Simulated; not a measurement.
# Si2Cu2Ca, a composed functional: a self-consistent calculation at fixed positions

Program: an electronic-structure code (development build), plane waves with its own PAW datasets. The cell is a crystal's, with a point defect. It was generated, and needn't be a real material.

## Input

Lengths are in Å, energies in eV and positions fractional. Keys for the starting density, mixing and convergence are left out.

```yaml
crystal:
  lattice:
    - [-0.048813, 4.136168, -0.03285]
    - [4.054937, -0.048813, 0.026246]
    - [1.970579, 2.084334, -4.895833]
  atoms:
    - { symbol: Si, position: [0.392654, 0.369315, 0.195126] }
    - { symbol: Si, position: [0.653091, 0.650116, 0.742772] }
    - { symbol: Cu, position: [0.051299, 0.02486, 0.027813], spin: 1.0 }
    - { symbol: Ca, position: [0.772832, 0.324622, 0.497791] }
    - { symbol: Cu, position: [0.305466, 0.775305, 0.452172], spin: 1.0 }
kpoints:
  mp_grid: { grid: [3, 3, 2], shift: [0, 0, 0] }
magnetization:
  spin_polarized: true
scf:
  occupations: { method: fermi_dirac, width: 0.1249 }
hamiltonian:
  pseudopotentials: { kind: paw }
  xc: { preset: r2scan0, exx: 0.31 }
basis:
  ecutwfc: 500
```

## Result

The hybrid ran on the mesh above. Its free energy and density were then corrected to a 5×5×4 mesh, by adding the change that an r2SCAN run showed between the two meshes.

- Free energy: -16351.4460 eV per cell, -3270.2892 eV per atom (its zero depends on the PAW datasets)
- Valence electrons: 56
- k-points at the start of the run: 10
- Spin: collinear
- Total spin moment of the cell: about 0.4 μB

Electrons near each atom are the smooth valence density's integral over a sphere (radii in Å: Si 1.40, Cu 1.40, Ca 1.40). The spheres may overlap, only waves up to 11 Å⁻¹ are summed, and the values aren't ionic charges. The spin moments are the program's own, from other spheres that don't overlap.

| Atom | Electrons | Spin moment, μB |
|---|---|---|
| Si 1 | 3.62 | -0.01 |
| Si 2 | 3.71 | 0.11 |
| Cu 3 | 18.19 | 0.01 |
| Ca 4 | 9.13 | 0.06 |
| Cu 5 | 18.83 | 0.02 |

Long-wave Fourier components of the smooth valence density, as its integral over the cell times exp(-iG·r), in electrons:

| h k l | d, Å | Re | Im |
|---|---|---|---|
| 0 0 1 | 4.892 | -6.54 | -7.99 |
| 1 0 1 | 3.831 | 10.9 | 1.49 |
| 1 0 0 | 3.787 | 8.18 | -13.1 |
| 0 1 0 | 3.762 | 13.0 | 7.46 |
| 0 1 1 | 3.728 | 17.1 | -15.5 |
| 1 -1 0 | 2.930 | -3.14 | -1.55 |
| 1 1 1 | 2.861 | -5.30 | -2.81 |
| 1 0 2 | 2.581 | 15.1 | -16.6 |
| 0 1 -1 | 2.557 | 10.6 | -7.64 |
| 1 0 -1 | 2.541 | 21.4 | 3.75 |
| 1 -1 1 | 2.537 | 30.6 | -1.42 |
| 0 1 2 | 2.525 | 4.41 | 1.41 |
| 1 -1 -1 | 2.491 | 29.6 | -4.74 |
| 1 1 2 | 2.472 | 26.3 | -11.0 |

This state isn't known to be the ground state.
